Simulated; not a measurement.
# Zn2Y, r2SCAN: a self-consistent calculation at fixed positions

Program: an electronic-structure code (development build), plane waves with its own PAW datasets. The cell is a crystal's, with a point defect. It was generated, and needn't be a real material.

## Input

Lengths are in Å, energies in eV and positions fractional. Keys for the starting density, mixing and convergence are left out.

```yaml
crystal:
  lattice:
    - [7.080047, -0.013853, 0.023778]
    - [-0.006926, 3.53048, 0.003026]
    - [0.011889, 0.003026, 3.533143]
  atoms:
    - { symbol: Zn, position: [0.24269, 0.499496, 0.507235] }
    - { symbol: Zn, position: [0.758187, 0.50061, 0.554988] }
    - { symbol: "Y", position: [0.544231, 0.989739, 0.013079] }
kpoints:
  mp_grid: { grid: [3, 5, 5], shift: [0.5, 0.5, 0.0] }
magnetization:
  spin_polarized: false
scf:
  occupations: { method: gaussian, width: 0.0123 }
  lower_state_search: "off"
hamiltonian:
  pseudopotentials: { kind: paw }
  xc: r2scan
basis:
  ecutwfc: 500
```

## Result

- Free energy: -10509.9356 eV per cell, -3503.3119 eV per atom (its zero depends on the PAW datasets)
- Energy extrapolated to zero smearing: -10509.9354 eV per cell
- Valence electrons: 35
- k-points at the start of the run: 38
- Spin: not polarised

Electrons near each atom are the smooth valence density's integral over a sphere (radii in Å: Zn 1.40, Y 1.40). The spheres may overlap, only waves up to 11 Å⁻¹ are summed, and the values aren't ionic charges.

| Atom | Electrons |
|---|---|
| Zn 1 | 10.92 |
| Zn 2 | 11.17 |
| Y 3 | 8.84 |

Long-wave Fourier components of the smooth valence density, as its integral over the cell times exp(-iG·r), in electrons:

| h k l | d, Å | Re | Im |
|---|---|---|---|
| 1 0 0 | 7.080 | -7.84 | 2.59 |
| 2 0 0 | 3.540 | -13.0 | -3.22 |
| 0 0 1 | 3.533 | -11.6 | 3.03 |
| 0 1 0 | 3.530 | -12.1 | 0.41 |
| 1 0 1 | 3.170 | -8.37 | 2.54 |
| 1 -1 0 | 3.164 | -5.80 | 1.84 |
| 1 1 0 | 3.155 | -6.09 | 1.16 |
| 1 0 -1 | 3.153 | -3.45 | 1.38 |
| 2 0 1 | 2.509 | 17.8 | -5.45 |
| 2 -1 0 | 2.505 | 18.4 | -2.49 |
| 0 1 1 | 2.499 | 18.7 | -2.98 |
| 0 1 -1 | 2.495 | 18.6 | 3.48 |
| 2 1 0 | 2.495 | 18.7 | -2.04 |
| 2 0 -1 | 2.492 | 18.4 | 0.96 |

This state isn't known to be the ground state.
